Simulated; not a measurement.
# TeAu2Rb2, a composed functional: a self-consistent calculation at fixed positions

Program: an electronic-structure code (development build), plane waves with its own PAW datasets. The cell is a crystal's, with a point defect. It was generated, and needn't be a real material.

## Input

Lengths are in Å, energies in eV and positions fractional. Keys for the starting density, mixing and convergence are left out.

```yaml
crystal:
  lattice:
    - [5.841645, -0.096035, -0.042535]
    - [-0.082154, 4.8219, -0.031859]
    - [-0.051628, -0.045204, 7.286739]
  atoms:
    - { symbol: Te, position: [0.245997, 0.009576, 0.296244] }
    - { symbol: Au, position: [0.003075, 0.013316, 0.000521] }
    - { symbol: Au, position: [0.489853, 0.995126, 0.997815] }
    - { symbol: Rb, position: [0.261431, 0.508754, 0.712954] }
    - { symbol: Rb, position: [0.755408, 0.494067, 0.299431] }
kpoints:
  mp_grid: { grid: [2, 2, 2], shift: [0, 0, 0] }
magnetization:
  spin_polarized: false
scf:
  occupations: { method: gaussian, width: 0.0589 }
hamiltonian:
  pseudopotentials: { kind: paw }
  xc:
    exchange: pbe
    correlation: pbe
    exx: [{ coeff: 0.172, omega: 0.477 }, { coeff: 0.094 }]
basis:
  ecutwfc: 420
```

## Result

The hybrid ran on the mesh above. Its free energy and density were then corrected to a 3×4×3 mesh, by adding the change that a PBE run showed between the two meshes.

- Free energy: -39822.6068 eV per cell, -7964.5214 eV per atom (its zero depends on the PAW datasets)
- Valence electrons: 72
- k-points at the start of the run: 8
- Spin: not polarised

Electrons near each atom are the smooth valence density's integral over a sphere (radii in Å: Te 1.40, Au 1.40, Rb 1.40). The spheres may overlap, only waves up to 11 Å⁻¹ are summed, and the values aren't ionic charges.

| Atom | Electrons |
|---|---|
| Te 1 | 14.23 |
| Au 2 | 17.82 |
| Au 3 | 17.81 |
| Rb 4 | 7.45 |
| Rb 5 | 7.46 |

Long-wave Fourier components of the smooth valence density, as its integral over the cell times exp(-iG·r), in electrons:

| h k l | d, Å | Re | Im |
|---|---|---|---|
| 0 0 1 | 7.286 | 26.7 | -13.6 |
| 1 0 0 | 5.839 | 0.10 | -15.0 |
| 0 1 0 | 4.820 | 31.4 | -1.49 |
| 1 0 -1 | 4.589 | 0.26 | 3.20 |
| 1 0 1 | 4.524 | -0.35 | 0.79 |
| 0 1 -1 | 4.044 | 29.6 | 10.4 |
| 0 1 1 | 3.995 | 27.1 | -11.5 |
| 1 -1 0 | 3.780 | 0.63 | -10.5 |
| 1 1 0 | 3.657 | 0.27 | -13.5 |
| 0 0 2 | 3.643 | 9.10 | 7.30 |
| 1 -1 1 | 3.356 | -19.1 | 3.02 |
| 1 -1 -1 | 3.354 | 18.7 | 4.36 |
| 1 1 -1 | 3.294 | 18.5 | 0.07 |
| 1 1 1 | 3.244 | -18.4 | 1.39 |

This state isn't known to be the ground state.
